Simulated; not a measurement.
# Rh2Si2Pd, PBEsol: a self-consistent calculation at fixed positions

Program: an electronic-structure code (development build), plane waves with its own PAW datasets. The cell is a known structure type with other elements put in, then strained and with its atoms displaced. It was generated, and needn't be a real material.

## Input

Lengths are in Å, energies in eV and positions fractional. Keys for the starting density, mixing and convergence are left out.

```yaml
crystal:
  lattice:
    - [0.038021, 3.836901, -0.048614]
    - [3.857451, 0.038021, -0.02888]
    - [1.983827, 1.998213, -4.858472]
  atoms:
    - { symbol: Rh, position: [0.747721, 0.218737, 0.511091], spin: 1, spin_axis: [0.82121, -0.56259, 0.09541] }
    - { symbol: Rh, position: [0.232066, 0.738419, 0.510893], spin: 1, spin_axis: [0.29189, -0.95405, -0.06776] }
    - { symbol: Si, position: [0.35318, 0.384661, 0.271624] }
    - { symbol: Si, position: [0.629965, 0.636092, 0.766697] }
    - { symbol: Pd, position: [0.029452, 0.971781, 0.992969], spin: 1, spin_axis: [-0.42739, -0.40655, -0.8075] }
kpoints:
  mp_grid: { grid: [5, 5, 4], shift: [0.0, 0.0, 0.5] }
magnetization:
  noncollinear: true
  spin_orbit: false
scf:
  occupations: { method: fermi_dirac, width: 0.1461 }
hamiltonian:
  pseudopotentials: { kind: paw }
  xc: pbesol
basis:
  ecutwfc: 420
```

## Result

- Free energy: -20829.3712 eV per cell, -4165.8742 eV per atom (its zero depends on the PAW datasets)
- Energy extrapolated to zero smearing: -20829.3490 eV per cell
- Valence electrons: 60
- k-points at the start of the run: 100
- Spin: spinor wavefunctions, with every site's spin moment under 0.01 μB

Electrons near each atom are the smooth valence density's integral over a sphere (radii in Å: Rh 1.40, Si 1.40, Pd 1.40). The spheres may overlap, only waves up to 11 Å⁻¹ are summed, and the values aren't ionic charges.

| Atom | Electrons |
|---|---|
| Rh 1 | 16.96 |
| Rh 2 | 16.94 |
| Si 3 | 4.39 |
| Si 4 | 4.34 |
| Pd 5 | 17.12 |

Long-wave Fourier components of the smooth valence density, as its integral over the cell times exp(-iG·r), in electrons:

| h k l | d, Å | Re | Im |
|---|---|---|---|
| 0 0 1 | 4.818 | -13.1 | 2.61 |
| 0 1 1 | 3.599 | 9.13 | 3.23 |
| 1 0 1 | 3.595 | 9.36 | -1.69 |
| 0 1 0 | 3.563 | 12.2 | 2.67 |
| 1 0 0 | 3.533 | 12.0 | -2.44 |
| 1 1 1 | 2.746 | -7.28 | -2.43 |
| 1 -1 0 | 2.693 | -7.88 | -2.18 |
| 1 0 2 | 2.494 | 11.5 | -1.16 |
| 0 1 2 | 2.486 | 11.3 | 2.33 |
| 0 1 -1 | 2.451 | 9.26 | 1.08 |
| 1 0 -1 | 2.433 | 9.23 | -2.18 |
| 1 1 2 | 2.416 | 26.7 | 1.83 |
| 0 0 2 | 2.409 | 25.6 | -1.31 |
| 1 -1 1 | 2.358 | 25.2 | -5.25 |

This state isn't known to be the ground state.
